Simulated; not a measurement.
# Se2K2Cu2, HSE06: a self-consistent calculation at fixed positions

Program: an electronic-structure code (development build), plane waves with its own PAW datasets. The cell matches entry 7221372 of the Crystallography Open Database, at 1.009 times its volume per atom.

## Input

Lengths are in Å, energies in eV and positions fractional. Keys for the starting density, mixing and convergence are left out.

```yaml
crystal:
  lattice:
    - [4.19227621, 0.0, 0.0]
    - [-2.0961381, 3.63062152, 0.0]
    - [0.0, 0.0, 9.56801794]
  atoms:
    - { symbol: Se, position: [0.3333, 0.6667, 0.25] }
    - { symbol: Se, position: [0.6666, 0.3333, 0.75] }
    - { symbol: K, position: [0.0, 0.0, 0.0] }
    - { symbol: K, position: [0.0, 0.0, 0.5] }
    - { symbol: Cu, position: [0.3333, 0.6667, 0.75] }
    - { symbol: Cu, position: [0.6666, 0.3333, 0.25] }
kpoints:
  mp_grid: { grid: [2, 2, 1], shift: [0, 0, 0] }
magnetization:
  spin_polarized: false
scf:
  occupations: { method: fermi_dirac, width: 0.0117 }
hamiltonian:
  pseudopotentials: { kind: paw }
  xc: hse06
basis:
  ecutwfc: 420
```

## Result

The hybrid ran on the mesh above. Its free energy and density were then corrected to a 5×5×2 mesh, by adding the change that a PBE run showed between the two meshes.

- Free energy: -27271.8099 eV per cell, -4545.3017 eV per atom (its zero depends on the PAW datasets)
- Valence electrons: 88
- k-points at the start of the run: 3
- Spin: not polarised

Electrons near each atom are the smooth valence density's integral over a sphere (radii in Å: Se 1.40, K 1.40, Cu 1.40). The spheres may overlap, only waves up to 11 Å⁻¹ are summed, and the values aren't ionic charges.

| Atom | Electrons |
|---|---|
| Se 1 | 15.16 |
| Se 2 | 15.16 |
| K 3 | 7.78 |
| K 4 | 7.78 |
| Cu 5 | 18.59 |
| Cu 6 | 18.59 |

Long-wave Fourier components of the smooth valence density, as its integral over the cell times exp(-iG·r), in electrons:

| h k l | d, Å | Re | Im |
|---|---|---|---|
| 0 0 2 | 4.784 | -47.6 | 0.00 |
| 0 1 0 | 3.631 | -16.2 | 0.00 |
| 1 0 0 | 3.631 | -16.2 | -0.01 |
| 1 -1 0 | 3.631 | -16.2 | -0.01 |
| 0 1 1 | 3.394 | -6.21 | 0.00 |
| 0 1 -1 | 3.394 | 6.21 | 0.00 |
| 1 0 1 | 3.394 | 6.21 | 0.00 |
| 1 0 -1 | 3.394 | -6.21 | 0.00 |
| 1 -1 1 | 3.394 | -6.21 | 0.00 |
| 1 -1 -1 | 3.394 | 6.21 | 0.00 |
| 0 1 2 | 2.892 | 34.8 | 0.00 |
| 0 1 -2 | 2.892 | 34.8 | 0.00 |
| 1 0 2 | 2.892 | 34.8 | 0.01 |
| 1 0 -2 | 2.892 | 34.8 | 0.01 |

This state isn't known to be the ground state.
